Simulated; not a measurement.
# Ti3CuK2PtCl4, PBE: a self-consistent calculation at fixed positions

Program: an electronic-structure code (development build), plane waves with its own PAW datasets. The cell is a stack of two films. It was generated, and needn't be a real material.

## Input

Lengths are in Å, energies in eV and positions fractional. Keys for the starting density, mixing and convergence are left out.

```yaml
crystal:
  lattice:
    - [3.754067, 0.033295, 0.035353]
    - [-0.055479, -6.209164, 0.011463]
    - [0.105213, -0.020473, 11.4165]
  atoms:
    - { symbol: Ti, position: [0.764975, 0.167662, 0.169009] }
    - { symbol: Cu, position: [0.788663, 0.686751, 0.170041] }
    - { symbol: Ti, position: [0.247262, 0.927479, 0.055016] }
    - { symbol: Ti, position: [0.287641, 0.430383, 0.0502] }
    - { symbol: K, position: [0.198522, 0.387706, 0.342838] }
    - { symbol: K, position: [0.200271, 0.877428, 0.694827] }
    - { symbol: Pt, position: [0.697916, 0.371161, 0.694421] }
    - { symbol: Cl, position: [0.69635, 0.155925, 0.862081] }
    - { symbol: Cl, position: [0.685856, 0.616738, 0.859228] }
    - { symbol: Cl, position: [0.666893, 0.615563, 0.520045] }
    - { symbol: Cl, position: [0.723726, 0.128033, 0.532729] }
kpoints:
  mp_grid: { grid: [5, 3, 2], shift: [0.5, 0.5, 0.5] }
magnetization:
  spin_polarized: false
scf:
  occupations: { method: fermi_dirac }
  lower_state_search: "off"
hamiltonian:
  pseudopotentials: { kind: paw }
  xc: pbe
basis:
  ecutwfc: 420
```

## Result

- Free energy: -34043.1214 eV per cell, -3094.8292 eV per atom (its zero depends on the PAW datasets)
- Energy extrapolated to zero smearing: -34042.9288 eV per cell
- Valence electrons: 119
- k-points at the start of the run: 15
- Spin: not polarised

Electrons near each atom are the smooth valence density's integral over a sphere (radii in Å: Ti 1.40, Cu 1.40, K 1.40, Pt 1.40, Cl 1.28). The spheres may overlap, only waves up to 11 Å⁻¹ are summed, and the values aren't ionic charges.

| Atom | Electrons |
|---|---|
| Ti 1 | 10.78 |
| Cu 2 | 18.35 |
| Ti 3 | 10.65 |
| Ti 4 | 10.58 |
| K 5 | 7.91 |
| K 6 | 7.86 |
| Pt 7 | 16.91 |
| Cl 8 | 6.26 |
| Cl 9 | 6.24 |
| Cl 10 | 6.22 |
| Cl 11 | 6.25 |

Long-wave Fourier components of the smooth valence density, as its integral over the cell times exp(-iG·r), in electrons:

| h k l | d, Å | Re | Im |
|---|---|---|---|
| 0 0 1 | 11.415 | 18.1 | -4.18 |
| 0 1 0 | 6.208 | -14.4 | -4.93 |
| 0 0 2 | 5.707 | -10.2 | -36.7 |
| 0 1 1 | 5.463 | 13.1 | 8.03 |
| 0 1 -1 | 5.445 | -5.76 | 7.40 |
| 0 1 2 | 4.210 | 12.9 | 0.12 |
| 0 1 -2 | 4.194 | -0.42 | 3.10 |
| 0 0 3 | 3.805 | -9.35 | -15.2 |
| 1 0 0 | 3.753 | -3.81 | 24.6 |
| 1 0 1 | 3.585 | -1.86 | -15.5 |
| 1 0 -1 | 3.546 | 3.92 | 4.17 |
| 0 1 3 | 3.250 | -7.41 | -11.9 |
| 0 1 -3 | 3.239 | -2.68 | -16.9 |
| 1 -1 0 | 3.237 | 1.96 | -15.3 |

This state isn't known to be the ground state.
